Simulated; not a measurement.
# Zn2Fe4O8, PBE +U: a self-consistent calculation at fixed positions

Program: an electronic-structure code (development build), plane waves with its own PAW datasets. The cell matches entry 9006893 of the Crystallography Open Database, at 1.019 times its volume per atom.

## Input

Lengths are in Å, energies in eV and positions fractional. Keys for the starting density, mixing and convergence are left out.

```yaml
crystal:
  lattice:
    - [0.0, 4.24721446, 4.24721446]
    - [4.24721446, 0.0, 4.24721446]
    - [4.24721446, 4.24721446, 0.0]
  atoms:
    - { symbol: Zn, position: [0.125, 0.125, 0.125] }
    - { symbol: Zn, position: [0.875, 0.875, 0.875] }
    - { symbol: Fe, position: [0.5, 0.5, 0.5] }
    - { symbol: Fe, position: [0.0, 0.5, 0.5] }
    - { symbol: Fe, position: [0.5, 0.5, 0.0] }
    - { symbol: Fe, position: [0.5, 0.0, 0.5] }
    - { symbol: O, position: [0.2605, 0.2605, 0.2605] }
    - { symbol: O, position: [0.2815, 0.7395, 0.7395] }
    - { symbol: O, position: [0.2605, 0.2605, 0.7185] }
    - { symbol: O, position: [0.7395, 0.2815, 0.7395] }
    - { symbol: O, position: [0.7185, 0.2605, 0.2605] }
    - { symbol: O, position: [0.7395, 0.7395, 0.7395] }
    - { symbol: O, position: [0.2605, 0.7185, 0.2605] }
    - { symbol: O, position: [0.7395, 0.7395, 0.2815] }
kpoints:
  mp_grid: { grid: [4, 4, 4], shift: [0.0, 0.0, 0.0] }
magnetization:
  spin_polarized: true
scf:
  occupations: { method: fermi_dirac, width: 0.0572 }
hamiltonian:
  pseudopotentials: { kind: paw }
  xc: pbe
  hubbard:
    projectors: all-electron-ortho-atomic
    sites: [{ species: Fe, l: d, u_eff: 5.06 }]
basis:
  ecutwfc: 420
```

## Result

- Free energy: -29089.7950 eV per cell, -2077.8425 eV per atom (its zero depends on the PAW datasets)
- Energy extrapolated to zero smearing: -29089.7950 eV per cell
- Valence electrons: 136
- k-points at the start of the run: 36 (the crystal's symmetry wasn't imposed)
- Spin: collinear
- Total spin moment of the cell: about 0.0 μB

Electrons near each atom are the smooth valence density's integral over a sphere (radii in Å: Zn 1.40, Fe 1.40, O 0.95). The spheres may overlap, only waves up to 11 Å⁻¹ are summed, and the values aren't ionic charges. The spin moments are the program's own, from other spheres that don't overlap.

| Atom | Electrons | Spin moment, μB |
|---|---|---|
| Zn 1 | 11.66 | 0.00 |
| Zn 2 | 11.66 | 0.00 |
| Fe 3 | 15.69 | 3.96 |
| Fe 4 | 15.69 | 3.96 |
| Fe 5 | 15.69 | -3.96 |
| Fe 6 | 15.69 | -3.96 |
| O 7 | 5.73 | -0.09 |
| O 8 | 5.73 | -0.09 |
| O 9 | 5.73 | 0.09 |
| O 10 | 5.73 | 0.09 |
| O 11 | 5.73 | -0.09 |
| O 12 | 5.73 | -0.09 |
| O 13 | 5.73 | 0.09 |
| O 14 | 5.73 | 0.09 |

Long-wave Fourier components of the smooth valence density, as its integral over the cell times exp(-iG·r), in electrons:

| h k l | d, Å | Re | Im |
|---|---|---|---|
| 0 0 1 | 4.904 | -17.0 | 0.00 |
| 0 1 0 | 4.904 | -17.0 | 0.00 |
| 1 0 0 | 4.904 | -17.0 | 0.00 |
| 1 1 1 | 4.904 | 17.0 | 0.00 |
| 1 1 2 | 3.003 | -17.4 | 0.00 |
| 1 2 1 | 3.003 | -17.4 | 0.00 |
| 1 -1 0 | 3.003 | 17.4 | 0.00 |
| 2 1 1 | 3.003 | -17.4 | 0.00 |
| 0 1 -1 | 3.003 | 17.4 | 0.00 |
| 1 0 -1 | 3.003 | 17.4 | 0.00 |
| 0 1 2 | 2.561 | -30.0 | 0.00 |
| 0 2 1 | 2.561 | -30.0 | 0.00 |
| 1 0 2 | 2.561 | -30.0 | 0.00 |
| 1 1 -1 | 2.561 | 30.0 | 0.00 |

This state isn't known to be the ground state.
